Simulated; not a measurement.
# Si4Cd4, a composed functional: a self-consistent calculation at fixed positions

Program: an electronic-structure code (development build), plane waves with its own PAW datasets. The cell is a known structure type with other elements put in, at an estimated volume. It was generated, and needn't be a real material.

## Input

Lengths are in Å, energies in eV and positions fractional. Keys for the starting density, mixing and convergence are left out.

```yaml
crystal:
  lattice:
    - [5.298181, 0.0, 0.0]
    - [0.0, 5.298181, 0.0]
    - [0.0, 0.0, 5.298181]
  atoms:
    - { symbol: Si, position: [0.84, 0.84, 0.84] }
    - { symbol: Si, position: [0.66, 0.16, 0.34] }
    - { symbol: Si, position: [0.34, 0.66, 0.16] }
    - { symbol: Si, position: [0.16, 0.34, 0.66] }
    - { symbol: Cd, position: [0.14, 0.14, 0.14] }
    - { symbol: Cd, position: [0.36, 0.86, 0.64] }
    - { symbol: Cd, position: [0.64, 0.36, 0.86] }
    - { symbol: Cd, position: [0.86, 0.64, 0.36] }
kpoints:
  mp_grid: { grid: [4, 4, 4], shift: [0.0, 0.0, 0.0] }
magnetization:
  spin_polarized: false
scf:
  occupations: { method: cold, width: 0.1206 }
  lower_state_search: "off"
hamiltonian:
  pseudopotentials: { kind: paw }
  xc: { exchange: r2scan, correlation: pbe }
basis:
  ecutwfc: 500
```

## Result

- Free energy: -35621.6449 eV per cell, -4452.7056 eV per atom (its zero depends on the PAW datasets)
- Energy extrapolated to zero smearing: -35621.6435 eV per cell
- Valence electrons: 96
- k-points at the start of the run: 11
- Spin: not polarised

Electrons near each atom are the smooth valence density's integral over a sphere (radii in Å: Si 1.40, Cd 1.40). The spheres may overlap, only waves up to 11 Å⁻¹ are summed, and the values aren't ionic charges.

| Atom | Electrons |
|---|---|
| Si 1 | 3.11 |
| Si 2 | 3.11 |
| Si 3 | 3.11 |
| Si 4 | 3.11 |
| Cd 5 | 18.84 |
| Cd 6 | 18.84 |
| Cd 7 | 18.84 |
| Cd 8 | 18.84 |

Long-wave Fourier components of the smooth valence density, as its integral over the cell times exp(-iG·r), in electrons:

| h k l | d, Å | Re | Im |
|---|---|---|---|
| 0 1 1 | 3.746 | 0.00 | -26.8 |
| 0 1 -1 | 3.746 | 0.00 | -26.8 |
| 1 0 1 | 3.746 | 0.00 | -26.8 |
| 1 0 -1 | 3.746 | 0.00 | 26.8 |
| 1 1 0 | 3.746 | 0.00 | -26.8 |
| 1 -1 0 | 3.746 | 0.00 | -26.8 |
| 1 1 1 | 3.059 | 14.8 | 22.3 |
| 1 1 -1 | 3.059 | 14.8 | -22.3 |
| 1 -1 1 | 3.059 | 14.8 | -22.3 |
| 1 -1 -1 | 3.059 | 14.8 | 22.3 |
| 0 0 2 | 2.649 | -10.3 | 0.00 |
| 0 2 0 | 2.649 | -10.3 | 0.00 |
| 2 0 0 | 2.649 | -10.3 | 0.00 |
| 0 1 2 | 2.369 | 0.00 | -27.2 |

This state isn't known to be the ground state.
